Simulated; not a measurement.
# Ta4Se8Ga, PBE: a self-consistent calculation at fixed positions

Program: an electronic-structure code (development build), plane waves with its own PAW datasets. The cell is a known structure type with other elements put in, then strained and with its atoms displaced. It was generated, and needn't be a real material.

## Input

Lengths are in Å, energies in eV and positions fractional. Keys for the starting density, mixing and convergence are left out.

```yaml
crystal:
  lattice:
    - [0.028442, 5.208281, 5.06772]
    - [5.405431, 0.037016, 5.059145]
    - [5.490568, 5.284842, -0.04812]
  atoms:
    - { symbol: Ta, position: [0.617579, 0.600764, 0.558405] }
    - { symbol: Ta, position: [0.225083, 0.625744, 0.612421] }
    - { symbol: Ta, position: [0.60413, 0.609717, 0.201877] }
    - { symbol: Ta, position: [0.579466, 0.192263, 0.602627] }
    - { symbol: Se, position: [0.847945, 0.863395, 0.881941] }
    - { symbol: Se, position: [0.38107, 0.840599, 0.906102] }
    - { symbol: Se, position: [0.887024, 0.884876, 0.392119] }
    - { symbol: Se, position: [0.840453, 0.463028, 0.862152] }
    - { symbol: Se, position: [0.371209, 0.368795, 0.378508] }
    - { symbol: Se, position: [0.909832, 0.366778, 0.331203] }
    - { symbol: Se, position: [0.388413, 0.370951, 0.886941] }
    - { symbol: Se, position: [0.34346, 0.935863, 0.348403] }
    - { symbol: Ga, position: [0.976949, 0.982155, 0.009697] }
kpoints:
  mp_grid: { grid: [3, 3, 3], shift: [0.5, 0.5, 0.0] }
magnetization:
  spin_polarized: false
scf:
  occupations: { method: fermi_dirac }
  lower_state_search: "off"
hamiltonian:
  pseudopotentials: { kind: paw }
  xc: pbe
basis:
  ecutwfc: 420
```

## Result

- Free energy: -87270.9868 eV per cell, -6713.1528 eV per atom (its zero depends on the PAW datasets)
- Energy extrapolated to zero smearing: -87270.8954 eV per cell
- Valence electrons: 193
- k-points at the start of the run: 14
- Spin: not polarised

Electrons near each atom are the smooth valence density's integral over a sphere (radii in Å: Ta 1.40, Se 1.40, Ga 1.40). The spheres may overlap, only waves up to 11 Å⁻¹ are summed, and the values aren't ionic charges.

| Atom | Electrons |
|---|---|
| Ta 1 | 11.39 |
| Ta 2 | 11.50 |
| Ta 3 | 11.51 |
| Ta 4 | 11.28 |
| Se 5 | 15.20 |
| Se 6 | 15.06 |
| Se 7 | 15.04 |
| Se 8 | 14.99 |
| Se 9 | 15.37 |
| Se 10 | 15.28 |
| Se 11 | 15.37 |
| Se 12 | 15.29 |
| Ga 13 | 12.08 |

Long-wave Fourier components of the smooth valence density, as its integral over the cell times exp(-iG·r), in electrons:

| h k l | d, Å | Re | Im |
|---|---|---|---|
| 0 0 1 | 6.135 | -6.28 | 1.13 |
| 1 1 1 | 6.059 | -20.8 | -8.74 |
| 1 0 0 | 6.019 | -13.1 | 9.44 |
| 0 1 0 | 6.008 | -11.4 | 15.2 |
| 0 1 1 | 5.433 | 6.63 | 2.22 |
| 1 0 1 | 5.227 | 10.9 | -0.03 |
| 1 1 0 | 5.087 | 14.0 | 1.90 |
| 1 1 2 | 3.807 | 14.9 | 3.58 |
| 1 0 -1 | 3.733 | 13.8 | 9.70 |
| 1 -1 0 | 3.727 | 19.6 | -10.2 |
| 1 2 1 | 3.694 | 15.4 | 3.74 |
| 0 1 -1 | 3.659 | 14.8 | 14.9 |
| 2 1 1 | 3.632 | 15.5 | -0.92 |
| 0 1 2 | 3.276 | 16.5 | 14.1 |

This state isn't known to be the ground state.
